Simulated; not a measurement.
# Nb3Mn3Ge3, PBE: a self-consistent calculation at fixed positions

Program: an electronic-structure code (development build), plane waves with its own PAW datasets. The cell is strained, with displaced atoms. It was generated, and needn't be a real material.

## Input

Lengths are in Å, energies in eV and positions fractional. Keys for the starting density, mixing and convergence are left out.

```yaml
crystal:
  lattice:
    - [6.618456, -0.007524, 0.002616]
    - [-3.315744, 5.724166, -0.002215]
    - [0.001452, -0.000582, 3.670888]
  atoms:
    - { symbol: Nb, position: [0.617985, 0.012095, 0.527955] }
    - { symbol: Nb, position: [0.397334, 0.431752, 0.549909] }
    - { symbol: Nb, position: [0.982781, 0.5671, 0.542887] }
    - { symbol: Mn, position: [0.279895, 0.020944, 0.021668] }
    - { symbol: Mn, position: [0.703916, 0.735788, 0.967894] }
    - { symbol: Mn, position: [0.026802, 0.257469, 0.022797] }
    - { symbol: Ge, position: [0.333976, 0.637601, 0.99816] }
    - { symbol: Ge, position: [0.702945, 0.349351, 0.002613] }
    - { symbol: Ge, position: [0.999418, 0.000872, 0.601214] }
kpoints:
  mp_grid: { grid: [3, 3, 5], shift: [0.0, 0.5, 0.0] }
magnetization:
  spin_polarized: false
scf:
  occupations: { method: fermi_dirac }
  lower_state_search: "off"
hamiltonian:
  pseudopotentials: { kind: paw }
  xc: pbe
basis:
  ecutwfc: 420
```

## Result

- Free energy: -38237.6311 eV per cell, -4248.6257 eV per atom (its zero depends on the PAW datasets)
- Energy extrapolated to zero smearing: -38237.4492 eV per cell
- Valence electrons: 126
- k-points at the start of the run: 23
- Spin: not polarised

Electrons near each atom are the smooth valence density's integral over a sphere (radii in Å: Nb 1.40, Mn 1.40, Ge 1.40). The spheres may overlap, only waves up to 11 Å⁻¹ are summed, and the values aren't ionic charges.

| Atom | Electrons |
|---|---|
| Nb 1 | 11.29 |
| Nb 2 | 11.53 |
| Nb 3 | 11.36 |
| Mn 4 | 14.49 |
| Mn 5 | 15.00 |
| Mn 6 | 14.99 |
| Ge 7 | 13.85 |
| Ge 8 | 13.56 |
| Ge 9 | 13.57 |

Long-wave Fourier components of the smooth valence density, as its integral over the cell times exp(-iG·r), in electrons:

| h k l | d, Å | Re | Im |
|---|---|---|---|
| 1 -1 0 | 5.735 | 7.67 | 8.08 |
| 1 0 0 | 5.723 | 3.67 | 0.56 |
| 0 1 0 | 5.720 | -0.24 | -3.39 |
| 0 0 1 | 3.671 | 23.5 | 11.8 |
| 2 -1 0 | 3.309 | 7.36 | 0.06 |
| 1 -2 0 | 3.308 | 11.8 | -13.2 |
| 1 1 0 | 3.301 | 5.14 | -12.6 |
| 1 -1 1 | 3.093 | -2.47 | 8.65 |
| 1 0 1 | 3.091 | -9.91 | 0.60 |
| 1 -1 -1 | 3.091 | -0.58 | -6.36 |
| 0 1 -1 | 3.090 | -1.92 | -3.31 |
| 1 0 -1 | 3.089 | -3.44 | -5.88 |
| 0 1 1 | 3.089 | -9.55 | 0.41 |
| 2 -2 0 | 2.867 | -0.58 | 13.2 |

This state isn't known to be the ground state.
